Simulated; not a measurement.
# PdRb2Cl6, a composed functional: a self-consistent calculation at fixed positions

Program: an electronic-structure code (development build), plane waves with its own PAW datasets. The cell is strained, with displaced atoms. It was generated, and needn't be a real material.

## Input

Lengths are in Å, energies in eV and positions fractional. Keys for the starting density, mixing and convergence are left out.

```yaml
crystal:
  lattice:
    - [0.156175, 4.567027, 4.845339]
    - [5.153369, -0.002781, 5.004295]
    - [5.051407, 4.624021, 0.099181]
  atoms:
    - { symbol: Pd, position: [0.021401, 0.004557, 0.961722] }
    - { symbol: Rb, position: [0.260416, 0.22706, 0.25994] }
    - { symbol: Rb, position: [0.726517, 0.743452, 0.764822] }
    - { symbol: Cl, position: [0.744477, 0.243019, 0.244641] }
    - { symbol: Cl, position: [0.220721, 0.772618, 0.269022] }
    - { symbol: Cl, position: [0.24292, 0.760741, 0.773867] }
    - { symbol: Cl, position: [0.768435, 0.253773, 0.767679] }
    - { symbol: Cl, position: [0.247057, 0.250457, 0.750235] }
    - { symbol: Cl, position: [0.7707, 0.755134, 0.250259] }
kpoints:
  mp_grid: { grid: [2, 2, 2], shift: [0, 0, 0] }
magnetization:
  spin_polarized: false
scf:
  occupations: { method: fermi_dirac, width: 0.0155 }
hamiltonian:
  pseudopotentials: { kind: paw }
  xc:
    exchange: pbe
    correlation: pbe
    exx: { coeff: 0.491, omega: 0.198 }
basis:
  ecutwfc: 420
```

## Result

The hybrid ran on the mesh above. Its free energy and density were then corrected to a 4×3×3 mesh, by adding the change that a PBE run showed between the two meshes.

- Free energy: -20016.5917 eV per cell, -2224.0657 eV per atom (its zero depends on the PAW datasets)
- Valence electrons: 78
- k-points at the start of the run: 8
- Spin: not polarised

Electrons near each atom are the smooth valence density's integral over a sphere (radii in Å: Pd 1.40, Rb 1.40, Cl 1.28). The spheres may overlap, only waves up to 11 Å⁻¹ are summed, and the values aren't ionic charges.

| Atom | Electrons |
|---|---|
| Pd 1 | 17.65 |
| Rb 2 | 7.47 |
| Rb 3 | 7.47 |
| Cl 4 | 6.18 |
| Cl 5 | 6.25 |
| Cl 6 | 6.32 |
| Cl 7 | 6.44 |
| Cl 8 | 6.23 |
| Cl 9 | 6.19 |

Long-wave Fourier components of the smooth valence density, as the integral over the cell of the density times exp(-iG·r), in electrons:

| h k l | d, Å | Re | Im |
|---|---|---|---|
| 0 1 0 | 5.662 | 17.8 | -0.45 |
| 1 1 1 | 5.655 | 19.7 | 0.78 |
| 0 0 1 | 5.520 | 16.2 | 3.37 |
| 1 0 0 | 5.430 | 16.4 | -2.03 |
| 0 1 1 | 5.019 | 12.5 | 1.38 |
| 1 1 0 | 4.870 | 12.7 | -3.56 |
| 1 0 1 | 4.596 | 12.5 | 2.07 |
| 1 2 1 | 3.590 | 14.1 | 1.22 |
| 1 1 2 | 3.410 | 13.7 | 6.13 |
| 1 0 -1 | 3.407 | 12.7 | -2.65 |
| 1 -1 0 | 3.370 | 13.6 | -3.48 |
| 0 1 -1 | 3.365 | 13.0 | -1.49 |
| 2 1 1 | 3.321 | 13.8 | 2.33 |
| 1 2 2 | 3.043 | 10.1 | 3.36 |

This state isn't known to be the ground state.
